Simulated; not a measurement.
# Rh3Cr3As3, r2SCAN +U: a self-consistent calculation at fixed positions

Program: an electronic-structure code (development build), plane waves with its own PAW datasets. The cell is a slab in vacuum. It was generated, and needn't be a real material.

## Input

Lengths are in Å, energies in eV and positions fractional. Keys for the starting density, mixing and convergence are left out.

```yaml
crystal:
  lattice:
    - [6.464158, 0.0, 0.0]
    - [0.016058, -3.759515, 0.0]
    - [0.0, 0.0, 18.072644]
  atoms:
    - { symbol: Rh, position: [0.34358, 0.024427, 0.049978], spin: 1.0 }
    - { symbol: Rh, position: [0.435759, 0.963217, 0.261016], spin: -1.0 }
    - { symbol: Rh, position: [0.944905, 0.999768, 0.125238], spin: 1.0 }
    - { symbol: Cr, position: [0.665403, 0.515596, 0.039169], spin: -3.0 }
    - { symbol: Cr, position: [0.291597, 0.497478, 0.164441], spin: 3.0 }
    - { symbol: Cr, position: [0.772292, 0.489197, 0.22414], spin: -3.0 }
    - { symbol: As, position: [0.059613, 0.491671, 0.038432], spin: 0.0 }
    - { symbol: As, position: [0.078169, 0.028851, 0.247614], spin: 0.0 }
    - { symbol: As, position: [0.552759, 0.029531, 0.140777], spin: 0.0 }
kpoints:
  mp_grid: { grid: [3, 5, 1], shift: [0.5, 0.5, 0.0] }
magnetization:
  spin_polarized: true
scf:
  occupations: { method: fermi_dirac }
hamiltonian:
  pseudopotentials: { kind: paw }
  xc: r2scan
  hubbard:
    projectors: all-electron-ortho-atomic
    sites: [{ species: Cr, l: d, u: 2.12, j: 0.93 }]
basis:
  ecutwfc: 500
```

## Result

- Free energy: -43984.1955 eV per cell, -4887.1328 eV per atom (its zero depends on the PAW datasets)
- Energy extrapolated to zero smearing: -43984.0961 eV per cell
- Valence electrons: 138
- k-points at the start of the run: 8
- Spin: collinear
- Total spin moment of the cell: about -4.7 μB

Electrons near each atom are the smooth valence density's integral over a sphere (radii in Å: Rh 1.40, Cr 1.40, As 1.40). The spheres may overlap, only waves up to 11 Å⁻¹ are summed, and the values aren't ionic charges. The spin moments are the program's own, from other spheres that don't overlap.

| Atom | Electrons | Spin moment, μB |
|---|---|---|
| Rh 1 | 16.53 | 0.09 |
| Rh 2 | 16.37 | 0.22 |
| Rh 3 | 16.43 | -0.04 |
| Cr 4 | 13.00 | -3.77 |
| Cr 5 | 13.24 | 3.34 |
| Cr 6 | 12.97 | -3.80 |
| As 7 | 14.17 | -0.01 |
| As 8 | 14.29 | 0.01 |
| As 9 | 14.92 | 0.03 |

Long-wave Fourier components of the smooth valence density, as its integral over the cell times exp(-iG·r), in electrons:

| h k l | d, Å | Re | Im |
|---|---|---|---|
| 0 0 1 | 18.073 | 73.3 | -92.4 |
| 0 0 2 | 9.036 | -14.6 | -66.5 |
| 1 0 0 | 6.464 | -4.22 | -9.37 |
| 1 0 1 | 6.087 | -6.10 | 0.16 |
| 1 0 -1 | 6.087 | 5.61 | -7.72 |
| 0 0 3 | 6.024 | -10.3 | -7.72 |
| 1 0 2 | 5.257 | 1.70 | 0.86 |
| 1 0 -2 | 5.257 | 3.99 | -0.12 |
| 0 0 4 | 4.518 | 20.8 | -14.3 |
| 1 0 3 | 4.407 | 0.43 | -5.74 |
| 1 0 -3 | 4.407 | -0.10 | -3.57 |
| 0 1 0 | 3.760 | 16.3 | -3.69 |
| 1 0 4 | 3.703 | -5.33 | -3.67 |
| 1 0 -4 | 3.703 | 6.50 | -4.93 |

A later search on this cell and these settings reached a state 7.6 meV per atom lower, so the state above isn't the ground state.
